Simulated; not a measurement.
# PdAl2Li, a composed functional: a self-consistent calculation at fixed positions

Program: an electronic-structure code (development build), plane waves with its own PAW datasets. The cell is a known structure type with other elements put in, then strained and with its atoms displaced. It was generated, and needn't be a real material.

## Input

Lengths are in Å, energies in eV and positions fractional. Keys for the starting density, mixing and convergence are left out.

```yaml
crystal:
  lattice:
    - [-0.001752, 3.041914, 3.046616]
    - [3.041808, -0.00511, 3.049974]
    - [3.035602, 3.039067, 0.001095]
  atoms:
    - { symbol: Pd, position: [0.550785, 0.458946, 0.510048] }
    - { symbol: Al, position: [0.29962, 0.269117, 0.205271] }
    - { symbol: Al, position: [0.699894, 0.775989, 0.752888] }
    - { symbol: Li, position: [0.97303, 0.014607, 0.022186] }
kpoints:
  mp_grid: { grid: [5, 5, 5], shift: [0.5, 0.5, 0.0] }
magnetization:
  spin_polarized: false
scf:
  occupations: { method: fermi_dirac }
  lower_state_search: "off"
hamiltonian:
  pseudopotentials: { kind: paw }
  xc: { exchange: { slater: 0.57, pbe: 0.43 }, correlation: lyp }
basis:
  ecutwfc: 420
```

## Result

- Free energy: -8104.2984 eV per cell, -2026.0746 eV per atom (its zero depends on the PAW datasets)
- Energy extrapolated to zero smearing: -8104.2773 eV per cell
- Valence electrons: 27
- k-points at the start of the run: 63
- Spin: not polarised

Electrons near each atom are the smooth valence density's integral over a sphere (radii in Å: Pd 1.40, Al 1.40, Li 1.40). The spheres may overlap, only waves up to 11 Å⁻¹ are summed, and the values aren't ionic charges.

| Atom | Electrons |
|---|---|
| Pd 1 | 17.60 |
| Al 2 | 2.27 |
| Al 3 | 2.30 |
| Li 4 | 3.16 |

Long-wave Fourier components of the smooth valence density, as its integral over the cell times exp(-iG·r), in electrons:

| h k l | d, Å | Re | Im |
|---|---|---|---|
| 0 1 0 | 3.520 | -10.5 | -3.57 |
| 1 0 0 | 3.515 | -10.9 | 4.48 |
| 1 1 1 | 3.512 | -10.6 | 1.50 |
| 0 0 1 | 3.510 | -10.7 | 0.58 |
| 1 1 0 | 3.048 | 12.6 | -0.40 |
| 1 0 1 | 3.043 | 11.7 | -4.52 |
| 0 1 1 | 3.040 | 12.3 | 1.85 |
| 0 1 -1 | 2.154 | 9.05 | 2.66 |
| 1 2 1 | 2.154 | 9.37 | 0.86 |
| 1 -1 0 | 2.153 | 8.14 | -4.02 |
| 2 1 1 | 2.153 | 8.71 | -3.28 |
| 1 0 -1 | 2.151 | 9.15 | -1.54 |
| 1 1 2 | 2.148 | 9.25 | -1.82 |
| 1 2 0 | 1.839 | -4.87 | -1.21 |

This state isn't known to be the ground state.
